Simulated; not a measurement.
# Nb2S2P, r2SCAN +U with spin-orbit coupling: a self-consistent calculation at fixed positions

Program: an electronic-structure code (development build), plane waves with its own PAW datasets. The cell is a known structure type with other elements put in, then strained and with its atoms displaced. It was generated, and needn't be a real material.

## Input

Lengths are in Å, energies in eV and positions fractional. Keys for the starting density, mixing and convergence are left out.

```yaml
crystal:
  lattice:
    - [1.703737, 2.977953, 0.068842]
    - [-1.653744, 2.949089, 0.05931]
    - [0.00805, -1.783853, 8.758819]
  atoms:
    - { symbol: Nb, position: [0.389829, 0.371213, 0.122726], spin: 1, spin_axis: [0.0009, -0.19957, 0.97988] }
    - { symbol: Nb, position: [0.617762, 0.624837, 0.889111], spin: 1, spin_axis: [0.0009, -0.19957, 0.97988] }
    - { symbol: S, position: [0.229217, 0.227486, 0.691661] }
    - { symbol: S, position: [0.806774, 0.749443, 0.310281] }
    - { symbol: P, position: [0.018533, 0.020438, 0.00783] }
kpoints:
  mp_grid: { grid: [6, 6, 2], shift: [0.5, 0.5, 0.0] }
magnetization:
  noncollinear: true
  spin_orbit: true
scf:
  occupations: { method: gaussian, width: 0.2372 }
hamiltonian:
  pseudopotentials: { kind: paw_fr }
  xc: r2scan
  hubbard:
    projectors: all-electron-ortho-atomic
    sites: [{ species: Nb, l: d, u_eff: 0.76 }]
basis:
  ecutwfc: 500
```

## Result

- Free energy: -11685.5205 eV per cell, -2337.1041 eV per atom (its zero depends on the PAW datasets)
- Energy extrapolated to zero smearing: -11685.4955 eV per cell
- Valence electrons: 43
- k-points at the start of the run: 72
- Spin: spinor wavefunctions, with every site's spin moment under 0.01 μB

Electrons near each atom are the smooth valence density's integral over a sphere (radii in Å: Nb 1.40, S 1.32, P 1.39). The spheres may overlap, only waves up to 11 Å⁻¹ are summed, and the values aren't ionic charges.

| Atom | Electrons |
|---|---|
| Nb 1 | 12.21 |
| Nb 2 | 12.16 |
| S 3 | 5.25 |
| S 4 | 5.32 |
| P 5 | 6.82 |

Eigenvalues of the Hubbard occupation matrices (spin and orbital together):

- Nb 1 4d: 0.38 0.38 0.44 0.44 0.46 0.46 0.48 0.48 0.49 0.49
- Nb 2 4d: 0.36 0.36 0.44 0.44 0.46 0.46 0.47 0.47 0.50 0.50

Long-wave Fourier components of the smooth valence density, as its integral over the cell times exp(-iG·r), in electrons:

| h k l | d, Å | Re | Im |
|---|---|---|---|
| 0 0 1 | 8.795 | 18.1 | -0.85 |
| 0 0 2 | 4.398 | -0.78 | -0.39 |
| 1 0 0 | 2.932 | -7.05 | -0.10 |
| 0 0 3 | 2.932 | -1.38 | 0.51 |
| 1 1 -1 | 2.929 | -6.24 | -0.60 |
| 1 1 0 | 2.916 | -2.26 | -0.25 |
| 0 1 0 | 2.888 | -7.07 | -0.31 |
| 1 0 -1 | 2.856 | -4.63 | 0.35 |
| 0 1 -1 | 2.822 | -3.37 | -0.53 |
| 1 0 1 | 2.713 | -7.08 | 0.05 |
| 0 1 1 | 2.671 | -6.62 | 0.28 |
| 1 1 -2 | 2.659 | -6.42 | -1.07 |
| 1 1 1 | 2.631 | 12.1 | -0.91 |
| 1 0 -2 | 2.542 | 9.15 | 0.12 |

This state isn't known to be the ground state.
